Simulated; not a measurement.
# Ni4Tl2O4, a composed functional: a self-consistent calculation at fixed positions

Program: an electronic-structure code (development build), plane waves with its own PAW datasets. The cell is a known structure type with other elements put in, at an estimated volume. It was generated, and needn't be a real material.

## Input

Lengths are in Å, energies in eV and positions fractional. Keys for the starting density, mixing and convergence are left out.

```yaml
crystal:
  lattice:
    - [3.9489369, 3.98106645, 0.0]
    - [3.9489369, -3.98106645, 0.0]
    - [3.91210066, 0.0, -4.25124142]
  atoms:
    - { symbol: Ni, position: [0.0, 0.0, 0.0] }
    - { symbol: Ni, position: [0.0, 0.0, 0.5] }
    - { symbol: Tl, position: [0.3725, 0.6275, 0.75] }
    - { symbol: Tl, position: [0.6275, 0.3725, 0.25] }
    - { symbol: O, position: [0.3541, 0.9875, 0.7899] }
    - { symbol: O, position: [0.0125, 0.6459, 0.7101] }
    - { symbol: O, position: [0.6459, 0.0125, 0.2101] }
    - { symbol: O, position: [0.9875, 0.3541, 0.2899] }
    - { symbol: Ni, position: [0.5, 0.0, 0.0] }
    - { symbol: Ni, position: [0.0, 0.5, 0.5] }
kpoints:
  mp_grid: { grid: [4, 4, 4], shift: [0.0, 0.0, 0.5] }
magnetization:
  spin_polarized: false
scf:
  occupations: { method: cold, width: 0.0618 }
  lower_state_search: "off"
hamiltonian:
  pseudopotentials: { kind: paw }
  xc: { exchange: { rpbe: 0.63, b88: 0.37 }, correlation: lyp }
basis:
  ecutwfc: 420
```

## Result

- Free energy: -48566.2489 eV per cell, -4856.6249 eV per atom (its zero depends on the PAW datasets)
- Energy extrapolated to zero smearing: -48566.2493 eV per cell
- Valence electrons: 122
- k-points at the start of the run: 20
- Spin: not polarised

Electrons near each atom are the smooth valence density's integral over a sphere (radii in Å: Ni 1.38, Tl 1.40, O 0.95). The spheres may overlap, only waves up to 11 Å⁻¹ are summed, and the values aren't ionic charges.

| Atom | Electrons |
|---|---|
| Ni 1 | 18.14 |
| Ni 2 | 18.14 |
| Tl 3 | 11.41 |
| Tl 4 | 11.41 |
| O 5 | 5.79 |
| O 6 | 5.79 |
| O 7 | 5.79 |
| O 8 | 5.79 |
| Ni 9 | 18.18 |
| Ni 10 | 18.18 |

Long-wave Fourier components of the smooth valence density, as its integral over the cell times exp(-iG·r), in electrons:

| h k l | d, Å | Re | Im |
|---|---|---|---|
| 0 1 0 | 4.694 | 22.1 | 0.00 |
| 1 0 0 | 4.694 | 22.1 | 0.00 |
| 0 1 1 | 4.668 | 12.9 | 0.00 |
| 1 0 1 | 4.668 | -12.9 | 0.00 |
| 1 -1 0 | 3.981 | -13.9 | 0.00 |
| 1 -1 1 | 2.906 | -0.85 | 0.00 |
| 1 -1 -1 | 2.906 | 0.85 | 0.00 |
| 1 1 0 | 2.906 | 3.90 | 0.00 |
| 1 1 2 | 2.881 | 1.85 | 0.00 |
| 0 2 1 | 2.804 | 22.1 | 0.00 |
| 2 0 1 | 2.804 | -22.1 | 0.00 |
| 0 1 -1 | 2.536 | 42.5 | 0.00 |
| 1 0 -1 | 2.536 | -42.5 | 0.00 |
| 0 1 2 | 2.523 | 32.6 | 0.00 |

This state isn't known to be the ground state.
